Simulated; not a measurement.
# Hf4Pd2, r2SCAN with spin-orbit coupling: a self-consistent calculation at fixed positions

Program: an electronic-structure code (development build), plane waves with its own PAW datasets. The cell is a known structure type with other elements put in, at an estimated volume. It was generated, and needn't be a real material.

## Input

Lengths are in Å, energies in eV and positions fractional. Keys for the starting density, mixing and convergence are left out.

```yaml
crystal:
  lattice:
    - [3.239302, 3.239302, 0.0]
    - [4.858953, 1.619651, -5.988728]
    - [1.619651, 4.858953, -5.988728]
  atoms:
    - { symbol: Hf, position: [0.16, 0.17, 0.17] }
    - { symbol: Hf, position: [0.66, 0.67, 0.67] }
    - { symbol: Hf, position: [0.34, 0.33, 0.33] }
    - { symbol: Hf, position: [0.84, 0.83, 0.83] }
    - { symbol: Pd, position: [0.0, 0.0, 0.0], spin: 1, spin_axis: [0.20553, 0.6166, -0.75997] }
    - { symbol: Pd, position: [0.5, 0.5, 0.5], spin: 1, spin_axis: [0.20553, 0.6166, -0.75997] }
kpoints:
  mp_grid: { grid: [5, 4, 4], shift: [0.5, 0.5, 0.5] }
magnetization:
  noncollinear: true
  spin_orbit: true
scf:
  occupations: { method: gaussian, width: 0.068 }
hamiltonian:
  pseudopotentials: { kind: paw_fr }
  xc: r2scan
basis:
  ecutwfc: 500
```

## Result

- Free energy: -76789.2169 eV per cell, -12798.2028 eV per atom (its zero depends on the PAW datasets)
- Energy extrapolated to zero smearing: -76789.2101 eV per cell
- Valence electrons: 140
- k-points at the start of the run: 40
- Spin: spinor wavefunctions, with every site's spin moment under 0.01 μB

Electrons near each atom are the smooth valence density's integral over a sphere (radii in Å: Hf 1.40, Pd 1.40). The spheres may overlap, only waves up to 11 Å⁻¹ are summed, and the values aren't ionic charges.

| Atom | Electrons |
|---|---|
| Hf 1 | 23.93 |
| Hf 2 | 23.93 |
| Hf 3 | 23.93 |
| Hf 4 | 23.93 |
| Pd 5 | 17.22 |
| Pd 6 | 17.22 |

Long-wave Fourier components of the smooth valence density, as its integral over the cell times exp(-iG·r), in electrons:

| h k l | d, Å | Re | Im |
|---|---|---|---|
| 0 1 1 | 5.989 | -17.6 | 0.00 |
| 1 0 1 | 3.127 | -10.1 | 0.00 |
| 1 1 0 | 3.127 | -10.1 | 0.00 |
| 1 1 2 | 3.127 | -10.1 | 0.00 |
| 1 2 1 | 3.127 | -10.1 | 0.00 |
| 0 2 2 | 2.994 | -5.80 | 0.00 |
| 1 0 -1 | 2.515 | 80.4 | 0.00 |
| 1 2 3 | 2.515 | 80.4 | 0.00 |
| 1 3 2 | 2.515 | 80.4 | 0.00 |
| 1 -1 0 | 2.515 | 80.4 | 0.00 |
| 0 1 -1 | 2.291 | 73.6 | 0.00 |
| 2 2 2 | 2.291 | 73.6 | 0.00 |
| 0 0 2 | 2.139 | -11.6 | 0.00 |
| 0 2 0 | 2.139 | -11.6 | 0.00 |

This state isn't known to be the ground state.
